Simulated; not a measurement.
# LuBH4, HSE06: a self-consistent calculation at fixed positions

Program: an electronic-structure code (development build), plane waves with its own PAW datasets. The cell is a known structure type with other elements put in, at an estimated volume. It was generated, and needn't be a real material.

## Input

Lengths are in Å, energies in eV and positions fractional. Keys for the starting density, mixing and convergence are left out.

```yaml
crystal:
  lattice:
    - [2.409564, 2.304705, 0.0]
    - [2.409564, -2.304705, 0.0]
    - [0.0, 0.0, -3.510093]
  atoms:
    - { symbol: Lu, position: [0.0, 0.0, 0.0] }
    - { symbol: B, position: [0.5, 0.5, 0.5] }
    - { symbol: H, position: [0.501, 0.259, 0.673] }
    - { symbol: H, position: [0.499, 0.741, 0.673] }
    - { symbol: H, position: [0.259, 0.501, 0.327] }
    - { symbol: H, position: [0.741, 0.499, 0.327] }
kpoints:
  mp_grid: { grid: [3, 3, 3], shift: [0, 0, 0] }
magnetization:
  spin_polarized: false
scf:
  occupations: { method: fermi_dirac }
hamiltonian:
  pseudopotentials: { kind: paw }
  xc: hse06
basis:
  ecutwfc: 420
```

## Result

The hybrid ran on the mesh above. Its free energy and density were then corrected to a 5×5×5 mesh, by adding the change that a PBE run showed between the two meshes.

- Free energy: -14948.2530 eV per cell, -2491.3755 eV per atom (its zero depends on the PAW datasets)
- Valence electrons: 32
- k-points at the start of the run: 8
- Spin: not polarised

Electrons near each atom are the smooth valence density's integral over a sphere (radii in Å: Lu 1.40, B 1.15, H 0.66). The spheres may overlap, only waves up to 11 Å⁻¹ are summed, and the values aren't ionic charges.

| Atom | Electrons |
|---|---|
| Lu 1 | 23.09 |
| B 2 | 4.68 |
| H 3 | 0.98 |
| H 4 | 0.98 |
| H 5 | 0.98 |
| H 6 | 0.98 |

Long-wave Fourier components of the smooth valence density, as its integral over the cell times exp(-iG·r), in electrons:

| h k l | d, Å | Re | Im |
|---|---|---|---|
| 0 0 1 | 3.510 | 15.5 | 0.00 |
| 0 1 0 | 3.331 | 14.9 | 0.00 |
| 1 0 0 | 3.331 | 14.9 | 0.00 |
| 0 1 1 | 2.416 | 16.5 | 1.01 |
| 0 1 -1 | 2.416 | 16.5 | -1.01 |
| 1 0 1 | 2.416 | 16.5 | -1.01 |
| 1 0 -1 | 2.416 | 16.5 | 1.01 |
| 1 1 0 | 2.410 | 16.0 | 0.00 |
| 1 -1 0 | 2.305 | 15.4 | 0.00 |
| 1 1 1 | 1.986 | 11.7 | 0.00 |
| 1 1 -1 | 1.986 | 11.7 | 0.00 |
| 1 -1 1 | 1.927 | 11.4 | 0.00 |
| 1 -1 -1 | 1.927 | 11.4 | 0.00 |
| 0 0 2 | 1.755 | 10.4 | 0.00 |

This state isn't known to be the ground state.
